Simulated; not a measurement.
# Ir4Sn8, a composed functional: a self-consistent calculation at fixed positions

Program: an electronic-structure code (development build), plane waves with its own PAW datasets. The cell is a known structure type with other elements put in, then strained and with its atoms displaced. It was generated, and needn't be a real material.

## Input

Lengths are in Å, energies in eV and positions fractional. Keys for the starting density, mixing and convergence are left out.

```yaml
crystal:
  lattice:
    - [0.110682, 5.449659, 4.045457]
    - [0.067534, -5.536545, 4.162431]
    - [6.432596, 0.06807, -3.967004]
  atoms:
    - { symbol: Ir, position: [0.68094, 0.654364, 0.303299] }
    - { symbol: Ir, position: [0.30437, 0.362033, 0.705346] }
    - { symbol: Ir, position: [0.113192, 0.560428, 0.199422] }
    - { symbol: Ir, position: [0.368739, 0.949422, 0.782501] }
    - { symbol: Sn, position: [0.69614, 0.295553, 0.921992] }
    - { symbol: Sn, position: [0.350947, 0.707924, 0.030083] }
    - { symbol: Sn, position: [0.514644, 0.589438, 0.507291] }
    - { symbol: Sn, position: [0.09557, 0.963066, 0.478541] }
    - { symbol: Sn, position: [0.878995, 0.554981, 0.738146] }
    - { symbol: Sn, position: [0.797887, 0.121779, 0.251464] }
    - { symbol: Sn, position: [0.895472, 0.087127, 0.795734] }
    - { symbol: Sn, position: [0.295886, 0.112759, 0.266032] }
kpoints:
  mp_grid: { grid: [3, 3, 3], shift: [0.0, 0.5, 0.5] }
magnetization:
  spin_polarized: false
scf:
  occupations: { method: fermi_dirac }
  lower_state_search: "off"
hamiltonian:
  pseudopotentials: { kind: paw }
  xc: { exchange: b88, correlation: lyp }
basis:
  ecutwfc: 420
```

## Result

- Free energy: -96158.6288 eV per cell, -8013.2191 eV per atom (its zero depends on the PAW datasets)
- Energy extrapolated to zero smearing: -96158.4954 eV per cell
- Valence electrons: 180
- k-points at the start of the run: 14
- Spin: not polarised

Electrons near each atom are the smooth valence density's integral over a sphere (radii in Å: Ir 1.40, Sn 1.40). The spheres may overlap, only waves up to 11 Å⁻¹ are summed, and the values aren't ionic charges.

| Atom | Electrons |
|---|---|
| Ir 1 | 16.10 |
| Ir 2 | 15.91 |
| Ir 3 | 15.86 |
| Ir 4 | 15.94 |
| Sn 5 | 12.71 |
| Sn 6 | 12.45 |
| Sn 7 | 12.69 |
| Sn 8 | 12.68 |
| Sn 9 | 12.24 |
| Sn 10 | 12.15 |
| Sn 11 | 12.32 |
| Sn 12 | 12.26 |

Long-wave Fourier components of the smooth valence density, as its integral over the cell times exp(-iG·r), in electrons:

| h k l | d, Å | Re | Im |
|---|---|---|---|
| 0 0 1 | 6.517 | -1.69 | 2.60 |
| 0 1 0 | 5.989 | -6.02 | 2.03 |
| 1 0 0 | 5.913 | -4.86 | -9.63 |
| 0 1 -1 | 5.847 | -17.3 | -10.8 |
| 1 0 -1 | 5.732 | -5.44 | 6.96 |
| 1 -1 0 | 5.492 | 1.49 | -0.39 |
| 1 -1 1 | 4.217 | -35.7 | 5.43 |
| 1 -1 -1 | 4.182 | -48.7 | 12.9 |
| 1 1 -1 | 4.101 | 3.68 | 7.05 |
| 0 1 1 | 3.686 | 12.9 | -2.99 |
| 1 0 1 | 3.680 | 2.72 | -1.42 |
| 0 1 -2 | 3.587 | -10.0 | -2.81 |
| 1 0 -2 | 3.550 | 8.31 | 1.76 |
| 1 1 0 | 3.540 | 13.0 | -15.3 |

This state isn't known to be the ground state.
